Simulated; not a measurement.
# RhO3La, r2SCAN +U with spin-orbit coupling: a self-consistent calculation at fixed positions

Program: an electronic-structure code (development build), plane waves with its own PAW datasets. The cell is a known structure type with other elements put in, at an estimated volume, with no exact symmetry. It was generated, and needn't be a real material.

## Input

Lengths are in Å, energies in eV and positions fractional. Keys for the starting density, mixing and convergence are left out.

```yaml
crystal:
  lattice:
    - [4.16971777, 0.0, 0.0]
    - [0.0, 4.16971777, 0.0]
    - [0.0, 0.0, 4.16971777]
  atoms:
    - { symbol: Rh, position: [0.9843086, 0.982549996, 0.984443855] }
    - { symbol: O, position: [0.491467659, 0.996171435, 0.984285349] }
    - { symbol: O, position: [0.003231205, 0.521299088, 0.990539078] }
    - { symbol: O, position: [0.99791033, 0.993167062, 0.488460671] }
    - { symbol: La, position: [0.505282847, 0.493121483, 0.510439936] }
kpoints:
  mp_grid: { grid: [4, 4, 4], shift: [0.5, 0.5, 0.5] }
magnetization:
  noncollinear: true
  spin_orbit: true
scf:
  occupations: { method: fermi_dirac, width: 0.0165 }
hamiltonian:
  pseudopotentials: { kind: paw_fr }
  xc: r2scan
  hubbard:
    projectors: all-electron-ortho-atomic
    sites: [{ species: Rh, l: d, u: 4.23, j: 0.74 }]
basis:
  ecutwfc: 500
```

## Result

- Free energy: -14365.1507 eV per cell, -2873.0301 eV per atom (its zero depends on the PAW datasets)
- Energy extrapolated to zero smearing: -14365.1507 eV per cell
- Valence electrons: 46
- k-points at the start of the run: 32
- Spin: spinor wavefunctions, with every site's spin moment under 0.01 μB

Electrons near each atom are the smooth valence density's integral over a sphere (radii in Å: Rh 1.40, O 0.95, La 1.40). The spheres may overlap, only waves up to 11 Å⁻¹ are summed, and the values aren't ionic charges.

| Atom | Electrons |
|---|---|
| Rh 1 | 16.42 |
| O 2 | 5.64 |
| O 3 | 5.67 |
| O 4 | 5.63 |
| La 5 | 7.91 |

Eigenvalues of the Hubbard occupation matrices (spin and orbital together):

- Rh 1 4d: 0.37 0.37 0.38 0.38 0.99 0.99 0.99 0.99 0.99 0.99

Long-wave Fourier components of the smooth valence density, as the integral over the cell of the density times exp(-iG·r), in electrons:

| h k l | d, Å | Re | Im |
|---|---|---|---|
| 0 0 1 | 4.170 | 12.1 | 2.13 |
| 0 1 0 | 4.170 | 12.2 | 2.21 |
| 1 0 0 | 4.170 | 12.2 | 1.16 |
| 0 1 1 | 2.948 | 9.50 | 2.42 |
| 0 1 -1 | 2.948 | 9.78 | 1.20 |
| 1 0 1 | 2.948 | 9.57 | 0.76 |
| 1 0 -1 | 2.948 | 9.72 | 0.26 |
| 1 1 0 | 2.948 | 9.55 | 2.79 |
| 1 -1 0 | 2.948 | 9.74 | -1.17 |
| 1 1 1 | 2.407 | -5.56 | 1.97 |
| 1 1 -1 | 2.407 | -5.22 | 1.72 |
| 1 -1 1 | 2.407 | -5.17 | -0.19 |
| 1 -1 -1 | 2.407 | -5.28 | -0.47 |
| 0 0 2 | 2.085 | 17.9 | 2.62 |

This state isn't known to be the ground state.
